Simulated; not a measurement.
# ZrMn3, r2SCAN: a self-consistent calculation at fixed positions

Program: an electronic-structure code (development build), plane waves with its own PAW datasets. The cell is a known structure type with other elements put in, at an estimated volume. It was generated, and needn't be a real material.

## Input

Lengths are in Å, energies in eV and positions fractional. Keys for the starting density, mixing and convergence are left out.

```yaml
crystal:
  lattice:
    - [0.0, 3.53341086, 0.0]
    - [3.53341086, 0.0, 0.0]
    - [1.76670494, 1.76670494, -4.11153844]
  atoms:
    - { symbol: Zr, position: [0.0, 0.0, 0.0] }
    - { symbol: Mn, position: [0.5, 0.5, 0.0] }
    - { symbol: Mn, position: [0.75, 0.25, 0.5] }
    - { symbol: Mn, position: [0.25, 0.75, 0.5] }
kpoints:
  mp_grid: { grid: [6, 6, 5], shift: [0.0, 0.0, 0.0] }
magnetization:
  spin_polarized: false
scf:
  occupations: { method: methfessel_paxton, width: 0.0214 }
  lower_state_search: "off"
hamiltonian:
  pseudopotentials: { kind: paw }
  xc: r2scan
basis:
  ecutwfc: 500
```

## Result

- Free energy: -15903.7922 eV per cell, -3975.9480 eV per atom (its zero depends on the PAW datasets)
- Energy extrapolated to zero smearing: -15903.7921 eV per cell
- Valence electrons: 57
- k-points at the start of the run: 55
- Spin: not polarised

Electrons near each atom are the smooth valence density's integral over a sphere (radii in Å: Zr 1.40, Mn 1.40). The spheres may overlap, only waves up to 11 Å⁻¹ are summed, and the values aren't ionic charges.

| Atom | Electrons |
|---|---|
| Zr 1 | 10.68 |
| Mn 2 | 15.09 |
| Mn 3 | 14.95 |
| Mn 4 | 14.95 |

Long-wave Fourier components of the smooth valence density, as its integral over the cell times exp(-iG·r), in electrons:

| h k l | d, Å | Re | Im |
|---|---|---|---|
| 0 0 1 | 4.112 | -4.08 | 0.00 |
| 0 1 0 | 3.246 | -4.43 | 0.00 |
| 0 1 1 | 3.246 | -4.42 | 0.00 |
| 1 0 0 | 3.246 | -4.43 | 0.00 |
| 1 0 1 | 3.246 | -4.42 | 0.00 |
| 1 -1 0 | 2.498 | -4.49 | 0.00 |
| 1 1 1 | 2.498 | -4.48 | 0.00 |
| 0 1 2 | 2.166 | -4.40 | 0.00 |
| 0 1 -1 | 2.166 | -4.40 | 0.00 |
| 1 0 2 | 2.166 | -4.40 | 0.00 |
| 1 0 -1 | 2.166 | -4.40 | 0.00 |
| 1 1 2 | 2.135 | 27.4 | 0.00 |
| 1 1 0 | 2.135 | 27.4 | 0.00 |
| 1 -1 1 | 2.135 | 27.4 | 0.00 |

This state isn't known to be the ground state.
